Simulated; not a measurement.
# Cr3Er, a composed functional: a self-consistent calculation at fixed positions

Program: an electronic-structure code (development build), plane waves with its own PAW datasets. The cell is a known structure type with other elements put in, at an estimated volume. It was generated, and needn't be a real material.

## Input

Lengths are in Å, energies in eV and positions fractional. Keys for the starting density, mixing and convergence are left out.

```yaml
crystal:
  lattice:
    - [3.965166, 0.0, 0.0]
    - [0.0, 3.965166, 0.0]
    - [0.0, 0.0, 3.965166]
  atoms:
    - { symbol: Cr, position: [0.0, 0.5, 0.5] }
    - { symbol: Cr, position: [0.5, 0.0, 0.5] }
    - { symbol: Cr, position: [0.5, 0.5, 0.0] }
    - { symbol: Er, position: [0.0, 0.0, 0.0] }
kpoints:
  mp_grid: { grid: [3, 3, 3], shift: [0, 0, 0] }
magnetization:
  spin_polarized: false
scf:
  occupations: { method: fermi_dirac }
hamiltonian:
  pseudopotentials: { kind: paw }
  xc:
    exchange: pbe
    correlation: pbe
    exx: { coeff: 0.218, omega: 0.324 }
basis:
  ecutwfc: 420
```

## Result

The hybrid ran on the mesh above. Its free energy and density were then corrected to a 5×5×5 mesh, by adding the change that a PBE run showed between the two meshes.

- Free energy: -22206.2668 eV per cell, -5551.5667 eV per atom (its zero depends on the PAW datasets)
- Valence electrons: 64
- k-points at the start of the run: 4
- Spin: not polarised

Electrons near each atom are the smooth valence density's integral over a sphere (radii in Å: Cr 1.40, Er 1.40). The spheres may overlap, only waves up to 11 Å⁻¹ are summed, and the values aren't ionic charges.

| Atom | Electrons |
|---|---|
| Cr 1 | 13.36 |
| Cr 2 | 13.36 |
| Cr 3 | 13.36 |
| Er 4 | 20.46 |

Long-wave Fourier components of the smooth valence density, as its integral over the cell times exp(-iG·r), in electrons:

| h k l | d, Å | Re | Im |
|---|---|---|---|
| 0 0 1 | 3.965 | 6.04 | 0.00 |
| 0 1 0 | 3.965 | 6.04 | 0.00 |
| 1 0 0 | 3.965 | 6.04 | 0.00 |
| 0 1 1 | 2.804 | 5.02 | 0.00 |
| 0 1 -1 | 2.804 | 5.02 | 0.00 |
| 1 0 1 | 2.804 | 5.02 | 0.00 |
| 1 0 -1 | 2.804 | 5.02 | 0.00 |
| 1 1 0 | 2.804 | 5.02 | 0.00 |
| 1 -1 0 | 2.804 | 5.02 | 0.00 |
| 1 1 1 | 2.289 | 34.2 | 0.00 |
| 1 1 -1 | 2.289 | 34.2 | 0.00 |
| 1 -1 1 | 2.289 | 34.2 | 0.00 |
| 1 -1 -1 | 2.289 | 34.2 | 0.00 |
| 0 0 2 | 1.983 | 29.5 | 0.00 |

This state isn't known to be the ground state.
